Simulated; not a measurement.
# Cu2Ge2Ce2, a composed functional: a self-consistent calculation at fixed positions

Program: an electronic-structure code (development build), plane waves with its own PAW datasets. The cell is strained, with displaced atoms. It was generated, and needn't be a real material.

## Input

Lengths are in Å, energies in eV and positions fractional. Keys for the starting density, mixing and convergence are left out.

```yaml
crystal:
  lattice:
    - [2.145197, 3.722356, -0.002145]
    - [-2.152505, 3.726576, 0.000417]
    - [-0.004715, -0.001836, 7.914542]
  atoms:
    - { symbol: Cu, position: [0.37857, 0.33535, 0.259334] }
    - { symbol: Cu, position: [0.6402, 0.672922, 0.751009] }
    - { symbol: Ge, position: [0.346717, 0.315887, 0.745116] }
    - { symbol: Ge, position: [0.678223, 0.637766, 0.237638] }
    - { symbol: Ce, position: [0.995774, 0.014456, 0.001476] }
    - { symbol: Ce, position: [0.016513, 0.987022, 0.516854] }
kpoints:
  mp_grid: { grid: [5, 5, 3], shift: [0.0, 0.0, 0.0] }
magnetization:
  spin_polarized: false
scf:
  occupations: { method: fermi_dirac, width: 0.0265 }
  lower_state_search: "off"
hamiltonian:
  pseudopotentials: { kind: paw }
  xc: { exchange: { rpbe: 0.4, pbe: 0.6 }, correlation: pbe }
basis:
  ecutwfc: 420
```

## Result

- Free energy: -35011.0552 eV per cell, -5835.1759 eV per atom (its zero depends on the PAW datasets)
- Energy extrapolated to zero smearing: -35011.0314 eV per cell
- Valence electrons: 90
- k-points at the start of the run: 38
- Spin: not polarised

Electrons near each atom are the smooth valence density's integral over a sphere (radii in Å: Cu 1.40, Ge 1.40, Ce 1.40). The spheres may overlap, only waves up to 11 Å⁻¹ are summed, and the values aren't ionic charges.

| Atom | Electrons |
|---|---|
| Cu 1 | 18.66 |
| Cu 2 | 18.67 |
| Ge 3 | 13.13 |
| Ge 4 | 13.11 |
| Ce 5 | 9.34 |
| Ce 6 | 9.31 |

Long-wave Fourier components of the smooth valence density, as its integral over the cell times exp(-iG·r), in electrons:

| h k l | d, Å | Re | Im |
|---|---|---|---|
| 0 0 1 | 7.915 | -0.28 | 1.05 |
| 0 0 2 | 3.957 | -41.1 | -1.89 |
| 0 1 0 | 3.726 | -14.6 | -1.36 |
| 1 1 0 | 3.724 | -7.35 | -0.39 |
| 1 0 0 | 3.719 | -20.2 | 1.65 |
| 0 1 1 | 3.372 | -9.33 | 4.58 |
| 1 1 -1 | 3.371 | -10.7 | 0.99 |
| 0 1 -1 | 3.370 | 9.41 | -2.92 |
| 1 1 1 | 3.369 | 10.7 | -5.41 |
| 1 0 -1 | 3.368 | 4.94 | 1.98 |
| 1 0 1 | 3.365 | -3.99 | 2.81 |
| 0 1 2 | 2.714 | 32.2 | 0.40 |
| 1 1 -2 | 2.713 | 26.4 | -0.05 |
| 1 0 -2 | 2.712 | 33.5 | -0.88 |

This state isn't known to be the ground state.
